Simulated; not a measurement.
# Zr2Cr4, r2SCAN: a self-consistent calculation at fixed positions

Program: an electronic-structure code (development build), plane waves with its own PAW datasets. The cell is a slab in vacuum. It was generated, and needn't be a real material.

## Input

Lengths are in Å, energies in eV and positions fractional. Keys for the starting density, mixing and convergence are left out.

```yaml
crystal:
  lattice:
    - [5.10241, 0.0, 0.0]
    - [0.00962, -7.131362, 0.0]
    - [0.0, 0.0, 18.25065455]
  atoms:
    - { symbol: Zr, position: [0.362108, 0.382495, 0.53245656] }
    - { symbol: Zr, position: [0.863715, 0.620314, 0.53274882] }
    - { symbol: Cr, position: [0.618665, 0.000191, 0.53426328], spin: 3.0 }
    - { symbol: Cr, position: [0.116848, 0.014855, 0.52984178], spin: 3.0 }
    - { symbol: Cr, position: [0.87041, 0.250102, 0.4660182], spin: 3.0 }
    - { symbol: Cr, position: [0.37935, 0.754391, 0.46573672], spin: 3.0 }
kpoints:
  mp_grid: { grid: [4, 3, 1], shift: [0.0, 0.0, 0.0] }
magnetization:
  spin_polarized: true
scf:
  occupations: { method: cold, width: 0.018 }
hamiltonian:
  pseudopotentials: { kind: paw }
  xc: r2scan
efield:
  axis: 3
  dipole_correction: true
basis:
  ecutwfc: 500
```

## Result

- Free energy: -21910.2713 eV per cell, -3651.7119 eV per atom (its zero depends on the PAW datasets)
- Energy extrapolated to zero smearing: -21910.2712 eV per cell
- Valence electrons: 80
- k-points at the start of the run: 7
- Spin: collinear
- Total spin moment of the cell: about -4.0 μB

Electrons near each atom are the smooth valence density's integral over a sphere (radii in Å: Zr 1.40, Cr 1.40). The spheres may overlap, only waves up to 11 Å⁻¹ are summed, and the values aren't ionic charges. The spin moments are the program's own, from other spheres that don't overlap.

| Atom | Electrons | Spin moment, μB |
|---|---|---|
| Zr 1 | 9.93 | -0.87 |
| Zr 2 | 9.92 | -0.94 |
| Cr 3 | 13.24 | -3.47 |
| Cr 4 | 13.27 | -3.36 |
| Cr 5 | 13.12 | 3.30 |
| Cr 6 | 13.07 | 3.43 |

Long-wave Fourier components of the smooth valence density, as the integral over the cell of the density times exp(-iG·r), in electrons:

| h k l | d, Å | Re | Im |
|---|---|---|---|
| 0 0 1 | 18.251 | -77.0 | 4.42 |
| 0 0 2 | 9.125 | 68.8 | -8.05 |
| 0 1 0 | 7.131 | 10.9 | -1.10 |
| 0 1 1 | 6.642 | -10.5 | 3.07 |
| 0 1 -1 | 6.642 | -10.9 | -0.91 |
| 0 0 3 | 6.084 | -56.9 | 10.5 |
| 0 1 2 | 5.619 | 9.68 | -4.92 |
| 0 1 -2 | 5.619 | 10.4 | 2.90 |
| 1 0 0 | 5.102 | -0.32 | 0.52 |
| 1 0 1 | 4.914 | 0.11 | -0.52 |
| 1 0 -1 | 4.914 | 0.41 | -0.39 |
| 0 1 3 | 4.628 | -8.47 | 6.56 |
| 0 1 -3 | 4.628 | -9.52 | -4.75 |
| 0 0 4 | 4.563 | 43.3 | -11.6 |

This state isn't known to be the ground state.
